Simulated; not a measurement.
# Ir3Ti, PBE0: a self-consistent calculation at fixed positions

Program: an electronic-structure code (development build), plane waves with its own PAW datasets. The cell is strained, with displaced atoms. It was generated, and needn't be a real material.

## Input

Lengths are in Å, energies in eV and positions fractional. Keys for the starting density, mixing and convergence are left out.

```yaml
crystal:
  lattice:
    - [3.809438, 0.043038, -0.110351]
    - [0.043038, 3.863603, -0.160281]
    - [-0.110351, -0.160281, 3.77584]
  atoms:
    - { symbol: Ir, position: [0.975822, 0.506755, 0.528011] }
    - { symbol: Ir, position: [0.486412, 0.963995, 0.529338] }
    - { symbol: Ir, position: [0.495842, 0.508218, 0.958584] }
    - { symbol: Ti, position: [0.015098, 0.973785, 0.012763] }
kpoints:
  mp_grid: { grid: [3, 3, 3], shift: [0, 0, 0] }
magnetization:
  spin_polarized: false
scf:
  occupations: { method: fermi_dirac }
hamiltonian:
  pseudopotentials: { kind: paw }
  xc: pbe0
basis:
  ecutwfc: 420
```

## Result

The hybrid ran on the mesh above. Its free energy and density were then corrected to a 5×5×5 mesh, by adding the change that a PBE run showed between the two meshes.

- Free energy: -38303.9435 eV per cell, -9575.9859 eV per atom (its zero depends on the PAW datasets)
- Valence electrons: 63
- k-points at the start of the run: 14
- Spin: not polarised

Electrons near each atom are the smooth valence density's integral over a sphere (radii in Å: Ir 1.40, Ti 1.40). The spheres may overlap, only waves up to 11 Å⁻¹ are summed, and the values aren't ionic charges.

| Atom | Electrons |
|---|---|
| Ir 1 | 16.46 |
| Ir 2 | 16.45 |
| Ir 3 | 16.50 |
| Ti 4 | 11.42 |

Long-wave Fourier components of the smooth valence density, as the integral over the cell of the density times exp(-iG·r), in electrons:

| h k l | d, Å | Re | Im |
|---|---|---|---|
| 0 1 0 | 3.853 | -3.90 | 5.32 |
| 1 0 0 | 3.804 | -3.59 | -0.35 |
| 0 0 1 | 3.761 | -3.47 | 6.71 |
| 0 1 -1 | 2.810 | -1.49 | 2.06 |
| 1 0 -1 | 2.754 | -1.95 | 1.47 |
| 1 1 0 | 2.733 | -1.88 | -3.51 |
| 1 -1 0 | 2.682 | -2.28 | -1.51 |
| 1 0 1 | 2.602 | -1.92 | -4.14 |
| 0 1 1 | 2.587 | -2.13 | -3.36 |
| 1 1 -1 | 2.324 | 25.8 | 4.29 |
| 1 -1 1 | 2.202 | 24.2 | -1.57 |
| 1 -1 -1 | 2.166 | 23.9 | 0.53 |
| 1 1 1 | 2.113 | 23.4 | 1.77 |
| 0 2 0 | 1.926 | 19.4 | 2.78 |

This state isn't known to be the ground state.
